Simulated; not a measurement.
# MnO3Ba, PBEsol +U: a self-consistent calculation at fixed positions

Program: an electronic-structure code (development build), plane waves with its own PAW datasets. The cell is a known structure type with other elements put in, at an estimated volume. It was generated, and needn't be a real material.

## Input

Lengths are in Å, energies in eV and positions fractional. Keys for the starting density, mixing and convergence are left out.

```yaml
crystal:
  lattice:
    - [3.73989953, 0.0, 0.0]
    - [0.0, 3.73989953, 0.0]
    - [0.0, 0.0, 3.73989953]
  atoms:
    - { symbol: Mn, position: [0.0, 0.0, 0.0], spin: 3.0 }
    - { symbol: O, position: [0.5, 0.0, 0.0] }
    - { symbol: O, position: [0.0, 0.5, 0.0] }
    - { symbol: O, position: [0.0, 0.0, 0.5] }
    - { symbol: Ba, position: [0.5, 0.5, 0.5] }
kpoints:
  mp_grid: { grid: [5, 5, 5], shift: [0.5, 0.5, 0.5] }
magnetization:
  spin_polarized: true
scf:
  occupations: { method: fermi_dirac, width: 0.0114 }
hamiltonian:
  pseudopotentials: { kind: paw }
  xc: pbesol
  hubbard:
    projectors: all-electron-ortho-atomic
    sites: [{ species: Mn, l: d, u_eff: 4.93 }]
basis:
  ecutwfc: 420
```

## Result

- Free energy: -11413.5144 eV per cell, -2282.7029 eV per atom (its zero depends on the PAW datasets)
- Energy extrapolated to zero smearing: -11413.5140 eV per cell
- Valence electrons: 43
- k-points at the start of the run: 10
- Spin: collinear
- Total spin moment of the cell: about 3.0 μB

Electrons near each atom are the smooth valence density's integral over a sphere (radii in Å: Mn 1.40, O 0.95, Ba 1.40). The spheres may overlap, only waves up to 11 Å⁻¹ are summed, and the values aren't ionic charges. The spin moments are the program's own, from other spheres that don't overlap.

| Atom | Electrons | Spin moment, μB |
|---|---|---|
| Mn 1 | 16.17 | 2.66 |
| O 2 | 5.78 | -0.04 |
| O 3 | 5.78 | -0.04 |
| O 4 | 5.78 | -0.04 |
| Ba 5 | 7.63 | 0.01 |

Eigenvalues of the Hubbard occupation matrices (spin up; spin down):

- Mn 1 3d: 0.53 0.53 0.99 0.99 0.99; 0.15 0.15 0.15 0.29 0.29

Long-wave Fourier components of the smooth valence density, as its integral over the cell times exp(-iG·r), in electrons:

| h k l | d, Å | Re | Im |
|---|---|---|---|
| 0 0 1 | 3.740 | 11.4 | 0.00 |
| 0 1 0 | 3.740 | 11.4 | 0.00 |
| 1 0 0 | 3.740 | 11.4 | 0.00 |
| 0 1 1 | 2.644 | 7.89 | 0.00 |
| 0 1 -1 | 2.644 | 7.89 | 0.00 |
| 1 0 1 | 2.644 | 7.89 | 0.00 |
| 1 0 -1 | 2.644 | 7.89 | 0.00 |
| 1 1 0 | 2.644 | 7.89 | 0.00 |
| 1 -1 0 | 2.644 | 7.89 | 0.00 |
| 1 1 1 | 2.159 | -3.44 | 0.00 |
| 1 1 -1 | 2.159 | -3.44 | 0.00 |
| 1 -1 1 | 2.159 | -3.44 | 0.00 |
| 1 -1 -1 | 2.159 | -3.44 | 0.00 |
| 0 0 2 | 1.870 | 15.7 | 0.00 |

This state isn't known to be the ground state.
